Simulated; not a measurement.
# Pd3Tm, PBE: a self-consistent calculation at fixed positions

Program: an electronic-structure code (development build), plane waves with its own PAW datasets. The cell matches entry 1539754 of the Crystallography Open Database, at 0.977 times its volume per atom.

## Input

Lengths are in Å, energies in eV and positions fractional. Keys for the starting density, mixing and convergence are left out.

```yaml
crystal:
  lattice:
    - [4.00673104, 0.0, 0.0]
    - [0.0, 4.00673104, 0.0]
    - [0.0, 0.0, 4.00673104]
  atoms:
    - { symbol: Pd, position: [0.0, 0.5, 0.5] }
    - { symbol: Pd, position: [0.5, 0.0, 0.5] }
    - { symbol: Pd, position: [0.5, 0.5, 0.0] }
    - { symbol: Tm, position: [0.0, 0.0, 0.0] }
kpoints:
  mp_grid: { grid: [5, 5, 5], shift: [0.0, 0.0, 0.0] }
magnetization:
  spin_polarized: true
scf:
  occupations: { method: fermi_dirac }
hamiltonian:
  pseudopotentials: { kind: paw }
  xc: pbe
basis:
  ecutwfc: 420
```

## Result

- Free energy: -33832.8532 eV per cell, -8458.2133 eV per atom (its zero depends on the PAW datasets)
- Energy extrapolated to zero smearing: -33832.7119 eV per cell
- Valence electrons: 77
- k-points at the start of the run: 63 (the crystal's symmetry wasn't imposed)
- Spin: collinear
- Total spin moment of the cell: about 1.8 μB

Electrons near each atom are the smooth valence density's integral over a sphere (radii in Å: Pd 1.40, Tm 1.40). The spheres may overlap, only waves up to 11 Å⁻¹ are summed, and the values aren't ionic charges. The spin moments are the program's own, from other spheres that don't overlap.

| Atom | Electrons | Spin moment, μB |
|---|---|---|
| Pd 1 | 17.41 | 0.05 |
| Pd 2 | 17.41 | 0.05 |
| Pd 3 | 17.41 | 0.05 |
| Tm 4 | 21.08 | 1.65 |

Long-wave Fourier components of the smooth valence density, as its integral over the cell times exp(-iG·r), in electrons:

| h k l | d, Å | Re | Im |
|---|---|---|---|
| 0 0 1 | 4.007 | 4.10 | 0.00 |
| 0 1 0 | 4.007 | 4.10 | 0.00 |
| 1 0 0 | 4.007 | 4.10 | 0.00 |
| 0 1 1 | 2.833 | 4.05 | 0.00 |
| 0 1 -1 | 2.833 | 4.05 | 0.00 |
| 1 0 1 | 2.833 | 4.05 | 0.00 |
| 1 0 -1 | 2.833 | 4.05 | 0.00 |
| 1 1 0 | 2.833 | 4.05 | 0.00 |
| 1 -1 0 | 2.833 | 4.05 | 0.00 |
| 1 1 1 | 2.313 | 40.1 | 0.00 |
| 1 1 -1 | 2.313 | 40.1 | 0.00 |
| 1 -1 1 | 2.313 | 40.1 | 0.00 |
| 1 -1 -1 | 2.313 | 40.1 | 0.00 |
| 0 0 2 | 2.003 | 33.8 | 0.00 |

This state isn't known to be the ground state. An open f shell has many self-consistent states, and a run often ends in a higher one.
